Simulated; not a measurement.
# ClO2H, HSE06: a self-consistent calculation at fixed positions

Program: an electronic-structure code (development build), plane waves with its own PAW datasets. The cell is a known structure type with other elements put in, at an estimated volume. It was generated, and needn't be a real material.

## Input

Lengths are in Å, energies in eV and positions fractional. Keys for the starting density, mixing and convergence are left out.

```yaml
crystal:
  lattice:
    - [3.237016, 0.0, 0.0]
    - [-1.618508, 2.803342, 0.0]
    - [-1.618508, 0.934447, 5.048713]
  atoms:
    - { symbol: Cl, position: [0.0, 0.0, 0.0] }
    - { symbol: O, position: [0.4051, 0.5949, 0.2153] }
    - { symbol: O, position: [0.5949, 0.4051, 0.7847] }
    - { symbol: H, position: [0.5, 0.5, 0.5] }
kpoints:
  mp_grid: { grid: [4, 4, 2], shift: [0, 0, 0] }
magnetization:
  spin_polarized: false
scf:
  occupations: { method: fermi_dirac }
hamiltonian:
  pseudopotentials: { kind: paw }
  xc: hse06
basis:
  ecutwfc: 420
```

## Result

The hybrid ran on the mesh above. Its free energy and density were then corrected to a 6×6×4 mesh, by adding the change that a PBE run showed between the two meshes.

- Free energy: -2219.8061 eV per cell, -554.9515 eV per atom (its zero depends on the PAW datasets)
- Valence electrons: 20
- k-points at the start of the run: 14
- Spin: not polarised

Electrons near each atom are the smooth valence density's integral over a sphere (radii in Å: Cl 1.28, O 0.95, H 0.66). The spheres may overlap, only waves up to 11 Å⁻¹ are summed, and the values aren't ionic charges.

| Atom | Electrons |
|---|---|
| Cl 1 | 5.94 |
| O 2 | 5.43 |
| O 3 | 5.43 |
| H 4 | 0.50 |

Long-wave Fourier components of the smooth valence density, as its integral over the cell times exp(-iG·r), in electrons:

| h k l | d, Å | Re | Im |
|---|---|---|---|
| 0 0 1 | 5.049 | 6.80 | 0.00 |
| 0 1 0 | 2.756 | -4.36 | 0.00 |
| 1 0 0 | 2.756 | -4.36 | 0.00 |
| 1 -1 -1 | 2.756 | -4.37 | 0.00 |
| 0 1 1 | 2.629 | 5.99 | 0.00 |
| 1 0 -1 | 2.629 | 5.99 | 0.00 |
| 1 -1 0 | 2.629 | 6.00 | 0.00 |
| 0 0 2 | 2.524 | -4.18 | 0.00 |
| 0 1 -1 | 2.253 | -2.72 | 0.00 |
| 1 0 1 | 2.253 | -2.72 | 0.00 |
| 1 -1 -2 | 2.253 | -2.73 | 0.00 |
| 1 0 -2 | 2.058 | 7.14 | 0.00 |
| 1 -1 1 | 2.058 | 7.18 | 0.00 |
| 0 1 2 | 2.058 | 7.14 | 0.00 |

This state isn't known to be the ground state.
